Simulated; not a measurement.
# Yb2P2, PBE +U: a self-consistent calculation at fixed positions

Program: an electronic-structure code (development build), plane waves with its own PAW datasets. The cell is a known structure type with other elements put in, at an estimated volume. It was generated, and needn't be a real material.

## Input

Lengths are in Å, energies in eV and positions fractional. Keys for the starting density, mixing and convergence are left out.

```yaml
crystal:
  lattice:
    - [2.80137129, 2.80137129, 0.0]
    - [-2.80137129, 2.80137129, 0.0]
    - [0.0, 0.0, 5.60274258]
  atoms:
    - { symbol: Yb, position: [0.0, 0.0, 0.0], spin: 1.0 }
    - { symbol: Yb, position: [0.5, 0.5, 0.5], spin: -1.0 }
    - { symbol: P, position: [0.0, 0.0, 0.5] }
    - { symbol: P, position: [0.5, 0.5, 0.0] }
kpoints:
  mp_grid: { grid: [5, 5, 3], shift: [0.0, 0.0, 0.0] }
magnetization:
  spin_polarized: true
scf:
  occupations: { method: fermi_dirac, width: 0.0608 }
hamiltonian:
  pseudopotentials: { kind: paw }
  xc: pbe
  hubbard:
    projectors: all-electron-ortho-atomic
    sites: [{ species: Yb, l: f, u_eff: 2.13 }]
basis:
  ecutwfc: 420
```

## Result

- Free energy: -29105.3237 eV per cell, -7276.3309 eV per atom (its zero depends on the PAW datasets)
- Energy extrapolated to zero smearing: -29105.2867 eV per cell
- Valence electrons: 58
- k-points at the start of the run: 38 (the crystal's symmetry wasn't imposed)
- Spin: collinear
- Total spin moment of the cell: about 0.3 μB

Electrons near each atom are the smooth valence density's integral over a sphere (radii in Å: Yb 1.40, P 1.39). The spheres may overlap, only waves up to 11 Å⁻¹ are summed, and the values aren't ionic charges. The spin moments are the program's own, from other spheres that don't overlap.

| Atom | Electrons | Spin moment, μB |
|---|---|---|
| Yb 1 | 22.05 | 0.46 |
| Yb 2 | 22.10 | -0.16 |
| P 3 | 4.57 | 0.00 |
| P 4 | 4.58 | 0.00 |

Long-wave Fourier components of the smooth valence density, as its integral over the cell times exp(-iG·r), in electrons:

| h k l | d, Å | Re | Im |
|---|---|---|---|
| 0 0 1 | 5.603 | -0.02 | 0.00 |
| 0 1 0 | 3.962 | -0.04 | 0.00 |
| 1 0 0 | 3.962 | -0.04 | 0.00 |
| 0 1 1 | 3.235 | 30.0 | 0.00 |
| 0 1 -1 | 3.235 | 30.0 | 0.00 |
| 1 0 1 | 3.235 | 30.0 | 0.00 |
| 1 0 -1 | 3.235 | 30.0 | 0.00 |
| 0 0 2 | 2.801 | 34.5 | 0.00 |
| 1 1 0 | 2.801 | 34.5 | 0.00 |
| 1 -1 0 | 2.801 | 34.5 | 0.00 |
| 1 1 1 | 2.506 | -0.04 | 0.00 |
| 1 1 -1 | 2.506 | -0.04 | 0.00 |
| 1 -1 1 | 2.506 | -0.04 | 0.00 |
| 1 -1 -1 | 2.506 | -0.04 | 0.00 |

This state isn't known to be the ground state.
